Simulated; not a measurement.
# MgCr2N2, r2SCAN: a self-consistent calculation at fixed positions

Program: an electronic-structure code (development build), plane waves with its own PAW datasets. The cell is a known structure type with other elements put in, at an estimated volume. It was generated, and needn't be a real material.

## Input

Lengths are in Å, energies in eV and positions fractional. Keys for the starting density, mixing and convergence are left out.

```yaml
crystal:
  lattice:
    - [0.0, 3.1678193, 0.0]
    - [3.1678193, 0.0, 0.0]
    - [1.58390915, 1.58390915, -5.59497822]
  atoms:
    - { symbol: Mg, position: [0.0, 0.0, 0.0] }
    - { symbol: Cr, position: [0.336, 0.336, 0.328] }
    - { symbol: Cr, position: [0.664, 0.664, 0.672] }
    - { symbol: "N", position: [0.1455, 0.1455, 0.709] }
    - { symbol: "N", position: [0.8545, 0.8545, 0.291] }
kpoints:
  mp_grid: { grid: [6, 6, 3], shift: [0.5, 0.5, 0.5] }
magnetization:
  spin_polarized: false
scf:
  occupations: { method: fermi_dirac }
  lower_state_search: "off"
hamiltonian:
  pseudopotentials: { kind: paw }
  xc: r2scan
basis:
  ecutwfc: 500
```

## Result

- Free energy: -9457.4645 eV per cell, -1891.4929 eV per atom (its zero depends on the PAW datasets)
- Energy extrapolated to zero smearing: -9457.3260 eV per cell
- Valence electrons: 48
- k-points at the start of the run: 33
- Spin: not polarised

Electrons near each atom are the smooth valence density's integral over a sphere (radii in Å: Mg 1.40, Cr 1.40, N 1.02). The spheres may overlap, only waves up to 11 Å⁻¹ are summed, and the values aren't ionic charges.

| Atom | Electrons |
|---|---|
| Mg 1 | 11.27 |
| Cr 2 | 13.30 |
| Cr 3 | 13.30 |
| N 4 | 5.00 |
| N 5 | 5.00 |

Long-wave Fourier components of the smooth valence density, as its integral over the cell times exp(-iG·r), in electrons:

| h k l | d, Å | Re | Im |
|---|---|---|---|
| 0 0 1 | 5.595 | -4.94 | 0.00 |
| 0 1 0 | 3.048 | 1.75 | 0.00 |
| 0 1 1 | 3.048 | 1.75 | 0.00 |
| 1 0 0 | 3.048 | 1.75 | 0.00 |
| 1 0 1 | 3.048 | 1.75 | 0.00 |
| 0 0 2 | 2.797 | -8.61 | 0.00 |
| 0 1 2 | 2.414 | 17.1 | 0.00 |
| 0 1 -1 | 2.414 | 17.1 | 0.00 |
| 1 0 2 | 2.414 | 17.1 | 0.00 |
| 1 0 -1 | 2.414 | 17.1 | 0.00 |
| 1 1 1 | 2.240 | 26.1 | 0.00 |
| 1 -1 0 | 2.240 | 26.1 | 0.00 |
| 1 1 0 | 2.079 | -1.62 | 0.00 |
| 1 1 2 | 2.079 | -1.62 | 0.00 |

This state isn't known to be the ground state.
